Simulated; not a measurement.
# Ge2Nd2Co2, r2SCAN: a self-consistent calculation at fixed positions

Program: an electronic-structure code (development build), plane waves with its own PAW datasets. The cell is strained, with displaced atoms. It was generated, and needn't be a real material.

## Input

Lengths are in Å, energies in eV and positions fractional. Keys for the starting density, mixing and convergence are left out.

```yaml
crystal:
  lattice:
    - [4.065838, 0.015976, 0.002548]
    - [0.015976, 3.982659, -0.118677]
    - [0.004176, -0.194498, 6.81415]
  atoms:
    - { symbol: Ge, position: [0.996516, 0.499782, 0.824951] }
    - { symbol: Ge, position: [0.533275, 0.997622, 0.195022] }
    - { symbol: Nd, position: [0.002905, 0.496292, 0.298208] }
    - { symbol: Nd, position: [0.492429, 0.037349, 0.697763] }
    - { symbol: Co, position: [0.004073, 0.006558, 0.987756] }
    - { symbol: Co, position: [0.515754, 0.519874, 0.009535] }
kpoints:
  mp_grid: { grid: [5, 5, 3], shift: [0.0, 0.0, 0.0] }
magnetization:
  spin_polarized: false
scf:
  occupations: { method: fermi_dirac }
  lower_state_search: standard
hamiltonian:
  pseudopotentials: { kind: paw }
  xc: r2scan
basis:
  ecutwfc: 500
```

## Result

- Free energy: -33556.5546 eV per cell, -5592.7591 eV per atom (its zero depends on the PAW datasets)
- Energy extrapolated to zero smearing: -33556.1916 eV per cell
- Valence electrons: 90
- k-points at the start of the run: 38
- Spin: not polarised

Electrons near each atom are the smooth valence density's integral over a sphere (radii in Å: Ge 1.40, Nd 1.40, Co 1.39). The spheres may overlap, only waves up to 11 Å⁻¹ are summed, and the values aren't ionic charges.

| Atom | Electrons |
|---|---|
| Ge 1 | 13.50 |
| Ge 2 | 13.43 |
| Nd 3 | 11.65 |
| Nd 4 | 11.64 |
| Co 5 | 17.09 |
| Co 6 | 17.12 |

Long-wave Fourier components of the smooth valence density, as its integral over the cell times exp(-iG·r), in electrons:

| h k l | d, Å | Re | Im |
|---|---|---|---|
| 0 0 1 | 6.805 | 34.8 | -0.47 |
| 1 0 0 | 4.066 | 0.32 | 3.07 |
| 0 1 0 | 3.978 | -0.14 | -0.97 |
| 0 1 -1 | 3.525 | -3.15 | 4.66 |
| 1 0 1 | 3.493 | 3.72 | 8.21 |
| 1 0 -1 | 3.488 | -0.68 | -4.22 |
| 0 0 2 | 3.403 | -0.14 | 1.95 |
| 0 1 1 | 3.350 | 0.57 | -1.31 |
| 1 1 0 | 2.855 | -6.42 | -0.87 |
| 1 -1 0 | 2.832 | -5.77 | 1.00 |
| 1 1 -1 | 2.671 | 19.0 | -3.90 |
| 0 1 -2 | 2.663 | -0.97 | 18.2 |
| 1 -1 1 | 2.655 | 23.7 | 2.17 |
| 1 0 2 | 2.611 | 2.40 | 21.7 |

This state isn't known to be the ground state.
